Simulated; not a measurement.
# VP, LDA +U with spin-orbit coupling: a self-consistent calculation at fixed positions

Program: an electronic-structure code (development build), plane waves with its own PAW datasets. The cell is a known structure type with other elements put in, at an estimated volume. It was generated, and needn't be a real material.

## Input

Lengths are in Å, energies in eV and positions fractional. Keys for the starting density, mixing and convergence are left out.

```yaml
crystal:
  lattice:
    - [0.0, 2.55874985, 2.55874985]
    - [2.55874985, 0.0, 2.55874985]
    - [2.55874985, 2.55874985, 0.0]
  atoms:
    - { symbol: V, position: [0.0, 0.0, 0.0] }
    - { symbol: P, position: [0.5, 0.5, 0.5] }
kpoints:
  mp_grid: { grid: [6, 6, 6], shift: [0.0, 0.0, 0.0] }
magnetization:
  noncollinear: true
  spin_orbit: true
scf:
  occupations: { method: gaussian, width: 0.0226 }
hamiltonian:
  pseudopotentials: { kind: paw_fr }
  xc: lda
  hubbard:
    projectors: all-electron-ortho-atomic
    sites: [{ species: V, l: d, u_eff: 4.82 }]
basis:
  ecutwfc: 420
```

## Result

- Free energy: -3582.4082 eV per cell, -1791.2041 eV per atom (its zero depends on the PAW datasets)
- Energy extrapolated to zero smearing: -3582.4081 eV per cell
- Valence electrons: 18
- k-points at the start of the run: 112 (the crystal's symmetry wasn't imposed)
- Spin: spinor wavefunctions, with every site's spin moment under 0.01 μB

Electrons near each atom are the smooth valence density's integral over a sphere (radii in Å: V 1.40, P 1.39). The spheres may overlap, only waves up to 11 Å⁻¹ are summed, and the values aren't ionic charges.

| Atom | Electrons |
|---|---|
| V 1 | 11.99 |
| P 2 | 4.70 |

Eigenvalues of the Hubbard occupation matrices (spin and orbital together):

- V 1 3d: 0.09 0.09 0.09 0.09 0.34 0.34 0.34 0.34 0.96 0.96

Long-wave Fourier components of the smooth valence density, as the integral over the cell of the density times exp(-iG·r), in electrons:

| h k l | d, Å | Re | Im |
|---|---|---|---|
| 0 0 1 | 2.955 | 6.42 | 0.00 |
| 0 1 0 | 2.955 | 6.42 | 0.00 |
| 1 0 0 | 2.955 | 6.42 | 0.00 |
| 1 1 1 | 2.955 | 6.42 | 0.00 |
| 0 1 1 | 2.559 | 8.45 | 0.00 |
| 1 0 1 | 2.559 | 8.46 | 0.00 |
| 1 1 0 | 2.559 | 8.45 | 0.00 |
| 0 1 -1 | 1.809 | 5.11 | 0.00 |
| 1 0 -1 | 1.809 | 5.11 | 0.00 |
| 1 2 1 | 1.809 | 5.11 | 0.00 |
| 1 -1 0 | 1.809 | 5.11 | 0.00 |
| 2 1 1 | 1.809 | 5.11 | 0.00 |
| 1 1 2 | 1.809 | 5.11 | 0.00 |
| 0 2 1 | 1.543 | 4.14 | 0.00 |

A later search on this cell and these settings reached a state 444 meV per atom lower, so the state above isn't the ground state.
